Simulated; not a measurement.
# Hg2Na2Li2, r2SCAN: a self-consistent calculation at fixed positions

Program: an electronic-structure code (development build), plane waves with its own PAW datasets. The cell is a known structure type with other elements put in, at an estimated volume. It was generated, and needn't be a real material.

## Input

Lengths are in Å, energies in eV and positions fractional. Keys for the starting density, mixing and convergence are left out.

```yaml
crystal:
  lattice:
    - [4.298651, 0.0, 0.0]
    - [0.0, 4.298651, 0.0]
    - [0.0, 0.0, 7.251553]
  atoms:
    - { symbol: Hg, position: [0.75, 0.25, 0.5] }
    - { symbol: Hg, position: [0.25, 0.75, 0.5] }
    - { symbol: Na, position: [0.25, 0.25, 0.153] }
    - { symbol: Na, position: [0.75, 0.75, 0.847] }
    - { symbol: Li, position: [0.25, 0.25, 0.721] }
    - { symbol: Li, position: [0.75, 0.75, 0.279] }
kpoints:
  mp_grid: { grid: [4, 4, 3], shift: [0.0, 0.0, 0.0] }
magnetization:
  spin_polarized: false
scf:
  occupations: { method: methfessel_paxton, width: 0.0127 }
  lower_state_search: "off"
hamiltonian:
  pseudopotentials: { kind: paw }
  xc: r2scan
basis:
  ecutwfc: 500
```

## Result

- Free energy: -31043.9029 eV per cell, -5173.9838 eV per atom (its zero depends on the PAW datasets)
- Energy extrapolated to zero smearing: -31043.9029 eV per cell
- Valence electrons: 64
- k-points at the start of the run: 12
- Spin: not polarised

Electrons near each atom are the smooth valence density's integral over a sphere (radii in Å: Hg 1.40, Na 1.40, Li 1.40). The spheres may overlap, only waves up to 11 Å⁻¹ are summed, and the values aren't ionic charges.

| Atom | Electrons |
|---|---|
| Hg 1 | 18.66 |
| Hg 2 | 18.66 |
| Na 3 | 8.27 |
| Na 4 | 8.27 |
| Li 5 | 2.74 |
| Li 6 | 2.74 |

Long-wave Fourier components of the smooth valence density, as its integral over the cell times exp(-iG·r), in electrons:

| h k l | d, Å | Re | Im |
|---|---|---|---|
| 0 0 1 | 7.252 | -28.0 | 0.00 |
| 0 1 1 | 3.698 | -7.78 | 0.00 |
| 0 1 -1 | 3.698 | 7.78 | 0.00 |
| 1 0 1 | 3.698 | -7.78 | 0.00 |
| 1 0 -1 | 3.698 | 7.78 | 0.00 |
| 0 0 2 | 3.626 | 19.8 | 0.00 |
| 1 1 0 | 3.040 | 8.40 | 0.00 |
| 1 -1 0 | 3.040 | -8.40 | 0.00 |
| 1 1 1 | 2.803 | -30.2 | 0.00 |
| 1 1 -1 | 2.803 | -30.2 | 0.00 |
| 1 -1 1 | 2.803 | 30.2 | 0.00 |
| 1 -1 -1 | 2.803 | 30.2 | 0.00 |
| 0 1 2 | 2.772 | -13.4 | 0.00 |
| 0 1 -2 | 2.772 | 13.4 | 0.00 |

This state isn't known to be the ground state.
